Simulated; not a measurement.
# Bi2O4BrSm, r2SCAN: a self-consistent calculation at fixed positions

Program: an electronic-structure code (development build), plane waves with its own PAW datasets. The cell is a known structure type with other elements put in, then strained and with its atoms displaced. It was generated, and needn't be a real material.

## Input

Lengths are in Å, energies in eV and positions fractional. Keys for the starting density, mixing and convergence are left out.

```yaml
crystal:
  lattice:
    - [3.950354, 0.014608, 0.09739]
    - [0.014608, 3.895074, -0.026915]
    - [0.2373, -0.06558, 9.209211]
  atoms:
    - { symbol: Bi, position: [0.566506, 0.555136, 0.741008] }
    - { symbol: Bi, position: [0.48431, 0.528732, 0.259563] }
    - { symbol: O, position: [0.595731, 0.988559, 0.853315] }
    - { symbol: O, position: [0.042323, 0.588596, 0.868065] }
    - { symbol: O, position: [0.542158, 0.011002, 0.138746] }
    - { symbol: O, position: [0.987086, 0.504533, 0.168588] }
    - { symbol: Br, position: [0.040332, 0.980376, 0.486439] }
    - { symbol: Sm, position: [0.017891, 0.027846, 0.035311] }
kpoints:
  mp_grid: { grid: [5, 5, 2], shift: [0.0, 0.0, 0.5] }
magnetization:
  spin_polarized: false
scf:
  occupations: { method: fermi_dirac, width: 0.0281 }
  lower_state_search: standard
hamiltonian:
  pseudopotentials: { kind: paw }
  xc: r2scan
basis:
  ecutwfc: 500
```

## Result

- Free energy: -38146.3017 eV per cell, -4768.2877 eV per atom (its zero depends on the PAW datasets)
- Energy extrapolated to zero smearing: -38146.2747 eV per cell
- Valence electrons: 77
- k-points at the start of the run: 25
- Spin: not polarised

Electrons near each atom are the smooth valence density's integral over a sphere (radii in Å: Bi 1.40, O 0.95, Br 1.40, Sm 1.40). The spheres may overlap, only waves up to 11 Å⁻¹ are summed, and the values aren't ionic charges.

| Atom | Electrons |
|---|---|
| Bi 1 | 12.81 |
| Bi 2 | 12.80 |
| O 3 | 5.75 |
| O 4 | 5.68 |
| O 5 | 5.82 |
| O 6 | 5.83 |
| Br 7 | 6.09 |
| Sm 8 | 13.95 |

Long-wave Fourier components of the smooth valence density, as its integral over the cell times exp(-iG·r), in electrons:

| h k l | d, Å | Re | Im |
|---|---|---|---|
| 0 0 1 | 9.200 | 20.5 | -4.28 |
| 0 0 2 | 4.600 | -11.8 | -3.39 |
| 1 0 0 | 3.946 | -3.01 | 4.07 |
| 0 1 0 | 3.895 | -3.30 | 6.56 |
| 1 0 1 | 3.695 | 2.46 | -0.71 |
| 0 1 -1 | 3.605 | 12.2 | 0.13 |
| 0 1 1 | 3.568 | 3.87 | -1.34 |
| 1 0 -1 | 3.562 | 12.2 | 3.73 |
| 1 0 2 | 3.073 | 25.5 | -7.29 |
| 0 0 3 | 3.067 | -9.61 | -3.89 |
| 0 1 -2 | 2.994 | 29.7 | -1.98 |
| 0 1 2 | 2.952 | 22.3 | -8.46 |
| 1 0 -2 | 2.923 | 23.3 | -2.77 |
| 1 1 0 | 2.783 | 7.47 | -1.59 |

This state isn't known to be the ground state.
